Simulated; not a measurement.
# Si2Ru2Sm2, a composed functional: a self-consistent calculation at fixed positions

Program: an electronic-structure code (development build), plane waves with its own PAW datasets. The cell matches entry 1536476 of the Crystallography Open Database, at 1.000 times its volume per atom.

## Input

Lengths are in Å, energies in eV and positions fractional. Keys for the starting density, mixing and convergence are left out.

```yaml
crystal:
  lattice:
    - [4.18305836, 0.0, 0.0]
    - [0.0, 4.18305836, 0.0]
    - [0.0, 0.0, 6.68609328]
  atoms:
    - { symbol: Si, position: [0.25, 0.25, 0.175] }
    - { symbol: Si, position: [0.75, 0.75, 0.825] }
    - { symbol: Ru, position: [0.75, 0.25, 0.0], spin: 2.0 }
    - { symbol: Ru, position: [0.25, 0.75, 0.0], spin: 2.0 }
    - { symbol: Sm, position: [0.25, 0.25, 0.679], spin: 5.0 }
    - { symbol: Sm, position: [0.75, 0.75, 0.321], spin: 5.0 }
kpoints:
  mp_grid: { grid: [3, 3, 2], shift: [0, 0, 0] }
magnetization:
  spin_polarized: true
scf:
  occupations: { method: methfessel_paxton, width: 0.0116 }
hamiltonian:
  pseudopotentials: { kind: paw }
  xc:
    exchange: pbe
    correlation: pbe
    exx: { coeff: 0.173, omega: 0.302 }
basis:
  ecutwfc: 420
```

## Result

The hybrid ran on the mesh above. Its free energy and density were then corrected to a 4×4×3 mesh, by adding the change that a PBE run showed between the two meshes.

- Free energy: -29527.9469 eV per cell, -4921.3245 eV per atom (its zero depends on the PAW datasets)
- Valence electrons: 72
- Spin: collinear
- Total spin moment of the cell: about 12.0 μB

Electrons near each atom are the smooth valence density's integral over a sphere (radii in Å: Si 1.40, Ru 1.40, Sm 1.40). The spheres may overlap, only waves up to 11 Å⁻¹ are summed, and the values aren't ionic charges. The spin moments are the program's own, from other spheres that don't overlap.

| Atom | Electrons | Spin moment, μB |
|---|---|---|
| Si 1 | 3.89 | -0.01 |
| Si 2 | 3.89 | -0.01 |
| Ru 3 | 15.57 | -0.03 |
| Ru 4 | 15.57 | -0.03 |
| Sm 5 | 13.80 | 5.60 |
| Sm 6 | 13.80 | 5.60 |

Long-wave Fourier components of the smooth valence density, as its integral over the cell times exp(-iG·r), in electrons:

| h k l | d, Å | Re | Im |
|---|---|---|---|
| 0 0 1 | 6.686 | 19.8 | 0.00 |
| 0 1 1 | 3.546 | 15.3 | 0.00 |
| 0 1 -1 | 3.546 | -15.2 | 0.00 |
| 1 0 1 | 3.546 | 15.2 | 0.00 |
| 1 0 -1 | 3.546 | -15.2 | 0.00 |
| 0 0 2 | 3.343 | 7.30 | 0.00 |
| 1 1 0 | 2.958 | -0.18 | 0.00 |
| 1 -1 0 | 2.958 | 0.18 | 0.00 |
| 1 1 1 | 2.705 | 23.6 | 0.00 |
| 1 1 -1 | 2.705 | 23.6 | 0.00 |
| 1 -1 1 | 2.705 | -23.6 | 0.00 |
| 1 -1 -1 | 2.705 | -23.6 | 0.00 |
| 0 1 2 | 2.611 | -12.7 | 0.00 |
| 0 1 -2 | 2.611 | 12.7 | 0.00 |

This state isn't known to be the ground state. An open f shell has many self-consistent states, and a run often ends in a higher one.
